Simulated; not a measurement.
# Na5SCoH2, a composed functional: a self-consistent calculation at fixed positions

Program: an electronic-structure code (development build), plane waves with its own PAW datasets. The cell is a known structure type with other elements put in, at an estimated volume. It was generated, and needn't be a real material.

## Input

Lengths are in Å, energies in eV and positions fractional. Keys for the starting density, mixing and convergence are left out.

```yaml
crystal:
  lattice:
    - [4.645045, 0.0, 0.0]
    - [0.0, 4.645045, 0.0]
    - [0.0, 0.0, 8.138451]
  atoms:
    - { symbol: Na, position: [0.0, 0.0, 0.5] }
    - { symbol: S, position: [0.5, 0.5, 0.5] }
    - { symbol: Na, position: [0.0, 0.5, 0.2558] }
    - { symbol: Na, position: [0.5, 0.0, 0.2558] }
    - { symbol: Na, position: [0.0, 0.5, 0.7442] }
    - { symbol: Na, position: [0.5, 0.0, 0.7442] }
    - { symbol: Co, position: [0.0, 0.0, 0.0] }
    - { symbol: H, position: [0.0, 0.0, 0.2187] }
    - { symbol: H, position: [0.0, 0.0, 0.7813] }
kpoints:
  mp_grid: { grid: [3, 3, 1], shift: [0, 0, 0] }
magnetization:
  spin_polarized: false
scf:
  occupations: { method: methfessel_paxton, width: 0.0149 }
hamiltonian:
  pseudopotentials: { kind: paw }
  xc:
    exchange: hjs_pbesol
    correlation: pbesol
    exx: { coeff: 0.152, omega: 0.263 }
basis:
  ecutwfc: 420
```

## Result

The hybrid ran on the mesh above. Its free energy and density were then corrected to a 4×4×3 mesh, by adding the change that a PBEsol run showed between the two meshes.

- Free energy: -13406.9849 eV per cell, -1489.6650 eV per atom (its zero depends on the PAW datasets)
- Valence electrons: 70
- k-points at the start of the run: 3
- Spin: not polarised

Electrons near each atom are the smooth valence density's integral over a sphere (radii in Å: Na 1.40, S 1.32, Co 1.39, H 0.66). The spheres may overlap, only waves up to 11 Å⁻¹ are summed, and the values aren't ionic charges.

| Atom | Electrons |
|---|---|
| Na 1 | 8.26 |
| S 2 | 5.21 |
| Na 3 | 8.28 |
| Na 4 | 8.28 |
| Na 5 | 8.28 |
| Na 6 | 8.28 |
| Co 7 | 16.30 |
| H 8 | 0.65 |
| H 9 | 0.65 |

Long-wave Fourier components of the smooth valence density, as its integral over the cell times exp(-iG·r), in electrons:

| h k l | d, Å | Re | Im |
|---|---|---|---|
| 0 0 1 | 8.139 | 1.73 | 0.00 |
| 0 1 0 | 4.645 | 19.8 | 0.00 |
| 1 0 0 | 4.645 | 19.8 | 0.00 |
| 0 0 2 | 4.069 | -5.19 | 0.00 |
| 0 1 1 | 4.034 | 11.3 | 0.00 |
| 0 1 -1 | 4.034 | 11.3 | 0.00 |
| 1 0 1 | 4.034 | 11.3 | 0.00 |
| 1 0 -1 | 4.034 | 11.3 | 0.00 |
| 1 1 0 | 3.284 | -2.83 | 0.00 |
| 1 -1 0 | 3.284 | -2.83 | 0.00 |
| 0 1 2 | 3.061 | 15.2 | 0.00 |
| 0 1 -2 | 3.061 | 15.2 | 0.00 |
| 1 0 2 | 3.061 | 15.2 | 0.00 |
| 1 0 -2 | 3.061 | 15.2 | 0.00 |

This state isn't known to be the ground state.
